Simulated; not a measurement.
# Si2NdCo2, PBE: a self-consistent calculation at fixed positions

Program: an electronic-structure code (development build), plane waves with its own PAW datasets. The cell is strained, with displaced atoms. It was generated, and needn't be a real material.

## Input

Lengths are in Å, energies in eV and positions fractional. Keys for the starting density, mixing and convergence are left out.

```yaml
crystal:
  lattice:
    - [0.036353, 3.842034, -0.060157]
    - [3.915873, 0.036353, -0.172129]
    - [2.191491, 2.014465, -5.02852]
  atoms:
    - { symbol: Si, position: [0.379482, 0.354206, 0.260123] }
    - { symbol: Si, position: [0.65039, 0.571066, 0.734352] }
    - { symbol: Nd, position: [0.039112, 0.971658, 0.035908] }
    - { symbol: Co, position: [0.755162, 0.325233, 0.51127] }
    - { symbol: Co, position: [0.248249, 0.739764, 0.55851] }
kpoints:
  mp_grid: { grid: [5, 5, 4], shift: [0.0, 0.0, 0.0] }
magnetization:
  spin_polarized: false
scf:
  occupations: { method: fermi_dirac }
  lower_state_search: "off"
hamiltonian:
  pseudopotentials: { kind: paw }
  xc: pbe
basis:
  ecutwfc: 420
```

## Result

- Free energy: -18854.9638 eV per cell, -3770.9928 eV per atom (its zero depends on the PAW datasets)
- Energy extrapolated to zero smearing: -18854.6880 eV per cell
- Valence electrons: 56
- k-points at the start of the run: 51
- Spin: not polarised

Electrons near each atom are the smooth valence density's integral over a sphere (radii in Å: Si 1.40, Nd 1.40, Co 1.39). The spheres may overlap, only waves up to 11 Å⁻¹ are summed, and the values aren't ionic charges.

| Atom | Electrons |
|---|---|
| Si 1 | 3.73 |
| Si 2 | 4.86 |
| Nd 3 | 11.69 |
| Co 4 | 17.39 |
| Co 5 | 17.27 |

Long-wave Fourier components of the smooth valence density, as its integral over the cell times exp(-iG·r), in electrons:

| h k l | d, Å | Re | Im |
|---|---|---|---|
| 0 0 1 | 4.896 | -19.6 | 4.21 |
| 0 1 1 | 3.740 | 9.47 | -2.32 |
| 1 0 1 | 3.612 | 8.23 | -4.33 |
| 1 0 0 | 3.540 | 6.14 | -1.75 |
| 0 1 0 | 3.522 | -1.84 | 2.29 |
| 1 1 1 | 2.761 | -14.5 | 8.78 |
| 1 -1 0 | 2.715 | -16.2 | -7.37 |
| 0 1 2 | 2.619 | 6.86 | -1.47 |
| 1 0 2 | 2.525 | -0.81 | -0.55 |
| 1 1 2 | 2.495 | 21.9 | -16.3 |
| 1 0 -1 | 2.451 | 1.89 | -1.03 |
| 0 0 2 | 2.448 | 22.5 | -11.2 |
| 1 -1 -1 | 2.415 | 24.4 | 8.07 |
| 0 1 -1 | 2.403 | 13.8 | 2.14 |

This state isn't known to be the ground state.
